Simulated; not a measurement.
# S4K2Cr2, r2SCAN +U: a self-consistent calculation at fixed positions

Program: an electronic-structure code (development build), plane waves with its own PAW datasets. The cell matches entry 1538538 of the Crystallography Open Database, at 1.050 times its volume per atom.

## Input

Lengths are in Å, energies in eV and positions fractional. Keys for the starting density, mixing and convergence are left out.

```yaml
crystal:
  lattice:
    - [1.8385664, -1.06149006, 14.33722006]
    - [-1.8385664, 1.06150022, 7.16861003]
    - [1.8385664, 3.18449051, 0.0]
  atoms:
    - { symbol: S, position: [0.276, 0.276, 0.0] }
    - { symbol: S, position: [0.776, 0.276, 0.5] }
    - { symbol: S, position: [0.224, 0.724, 0.5] }
    - { symbol: S, position: [0.724, 0.724, 0.0] }
    - { symbol: K, position: [0.0, 0.5, 0.5] }
    - { symbol: K, position: [0.5, 0.5, 0.0] }
    - { symbol: Cr, position: [0.0, 0.0, 0.0], spin: 3.0 }
    - { symbol: Cr, position: [0.5, 0.0, 0.5], spin: -3.0 }
kpoints:
  mp_grid: { grid: [3, 6, 5], shift: [0.0, 0.0, 0.0] }
magnetization:
  spin_polarized: true
scf:
  occupations: { method: fermi_dirac, width: 0.0797 }
hamiltonian:
  pseudopotentials: { kind: paw }
  xc: r2scan
  hubbard:
    projectors: all-electron-ortho-atomic
    sites: [{ species: Cr, l: d, u_eff: 6.8 }]
basis:
  ecutwfc: 500
```

## Result

- Free energy: -13476.8433 eV per cell, -1684.6054 eV per atom (its zero depends on the PAW datasets)
- Energy extrapolated to zero smearing: -13476.8433 eV per cell
- Valence electrons: 70
- k-points at the start of the run: 30
- Spin: collinear
- Total spin moment of the cell: about -6.0 μB

Electrons near each atom are the smooth valence density's integral over a sphere (radii in Å: S 1.32, K 1.40, Cr 1.40). The spheres may overlap, only waves up to 11 Å⁻¹ are summed, and the values aren't ionic charges. The spin moments are the program's own, from other spheres that don't overlap.

| Atom | Electrons | Spin moment, μB |
|---|---|---|
| S 1 | 5.44 | 0.29 |
| S 2 | 5.44 | 0.29 |
| S 3 | 5.44 | 0.29 |
| S 4 | 5.44 | 0.29 |
| K 5 | 7.87 | 0.01 |
| K 6 | 7.87 | 0.01 |
| Cr 7 | 13.21 | -3.35 |
| Cr 8 | 13.21 | -3.35 |

Long-wave Fourier components of the smooth valence density, as its integral over the cell times exp(-iG·r), in electrons:

| h k l | d, Å | Re | Im |
|---|---|---|---|
| 2 1 0 | 7.169 | 19.9 | 0.00 |
| 4 2 0 | 3.584 | 24.2 | 0.00 |
| 0 1 0 | 3.150 | 6.77 | 0.00 |
| 1 0 1 | 3.150 | 6.78 | 0.00 |
| 1 0 -1 | 3.150 | 6.78 | 0.00 |
| 1 1 1 | 3.053 | 18.6 | 0.00 |
| 1 1 -1 | 3.053 | 18.6 | 0.00 |
| 2 0 0 | 3.053 | 18.6 | 0.00 |
| 2 2 0 | 2.740 | 34.0 | 0.00 |
| 3 1 1 | 2.740 | 34.0 | 0.00 |
| 3 1 -1 | 2.740 | 34.0 | 0.00 |
| 3 2 1 | 2.559 | 2.59 | 0.00 |
| 3 2 -1 | 2.559 | 2.59 | 0.00 |
| 4 1 0 | 2.559 | 2.59 | 0.00 |

This state isn't known to be the ground state.
